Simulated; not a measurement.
# Si4Cu2Ni4, a composed functional: a self-consistent calculation at fixed positions

Program: an electronic-structure code (development build), plane waves with its own PAW datasets. The cell is a known structure type with other elements put in, at an estimated volume. It was generated, and needn't be a real material.

## Input

Lengths are in Å, energies in eV and positions fractional. Keys for the starting density, mixing and convergence are left out.

```yaml
crystal:
  lattice:
    - [4.899725, 0.0, 0.0]
    - [0.0, 3.907575, 0.0]
    - [0.0, 0.0, 6.670437]
  atoms:
    - { symbol: Si, position: [0.25, 0.5, 0.803] }
    - { symbol: Si, position: [0.75, 0.5, 0.197] }
    - { symbol: Cu, position: [0.0, 0.0, 0.0] }
    - { symbol: Cu, position: [0.5, 0.0, 0.0] }
    - { symbol: Ni, position: [0.25, 0.5, 0.154] }
    - { symbol: Ni, position: [0.75, 0.5, 0.846] }
    - { symbol: Ni, position: [0.0, 0.5, 0.5] }
    - { symbol: Ni, position: [0.5, 0.5, 0.5] }
    - { symbol: Si, position: [0.25, 0.0, 0.374] }
    - { symbol: Si, position: [0.75, 0.0, 0.626] }
kpoints:
  mp_grid: { grid: [4, 5, 3], shift: [0.5, 0.0, 0.5] }
magnetization:
  spin_polarized: false
scf:
  occupations: { method: fermi_dirac }
  lower_state_search: "off"
hamiltonian:
  pseudopotentials: { kind: paw }
  xc: { exchange: rpbe, correlation: lyp }
basis:
  ecutwfc: 420
```

## Result

- Free energy: -39202.0909 eV per cell, -3920.2091 eV per atom (its zero depends on the PAW datasets)
- Energy extrapolated to zero smearing: -39202.0116 eV per cell
- Valence electrons: 126
- k-points at the start of the run: 12
- Spin: not polarised

Electrons near each atom are the smooth valence density's integral over a sphere (radii in Å: Si 1.40, Cu 1.40, Ni 1.38). The spheres may overlap, only waves up to 11 Å⁻¹ are summed, and the values aren't ionic charges.

| Atom | Electrons |
|---|---|
| Si 1 | 3.55 |
| Si 2 | 3.55 |
| Cu 3 | 18.86 |
| Cu 4 | 18.86 |
| Ni 5 | 18.11 |
| Ni 6 | 18.11 |
| Ni 7 | 18.12 |
| Ni 8 | 18.12 |
| Si 9 | 3.45 |
| Si 10 | 3.45 |

Long-wave Fourier components of the smooth valence density, as its integral over the cell times exp(-iG·r), in electrons:

| h k l | d, Å | Re | Im |
|---|---|---|---|
| 0 0 1 | 6.670 | 18.8 | 0.00 |
| 1 0 1 | 3.949 | -24.1 | 0.00 |
| 1 0 -1 | 3.949 | 24.1 | 0.00 |
| 0 1 0 | 3.908 | -28.5 | 0.00 |
| 0 1 1 | 3.372 | 40.1 | 0.00 |
| 0 1 -1 | 3.372 | 40.1 | 0.00 |
| 0 0 2 | 3.335 | 46.7 | 0.00 |
| 1 1 1 | 2.778 | 18.9 | 0.00 |
| 1 1 -1 | 2.778 | -18.9 | 0.00 |
| 1 -1 1 | 2.778 | 18.9 | 0.00 |
| 1 -1 -1 | 2.778 | -18.9 | 0.00 |
| 1 0 2 | 2.757 | -21.9 | 0.00 |
| 1 0 -2 | 2.757 | 21.9 | 0.00 |
| 0 1 2 | 2.537 | 11.6 | 0.00 |

This state isn't known to be the ground state.
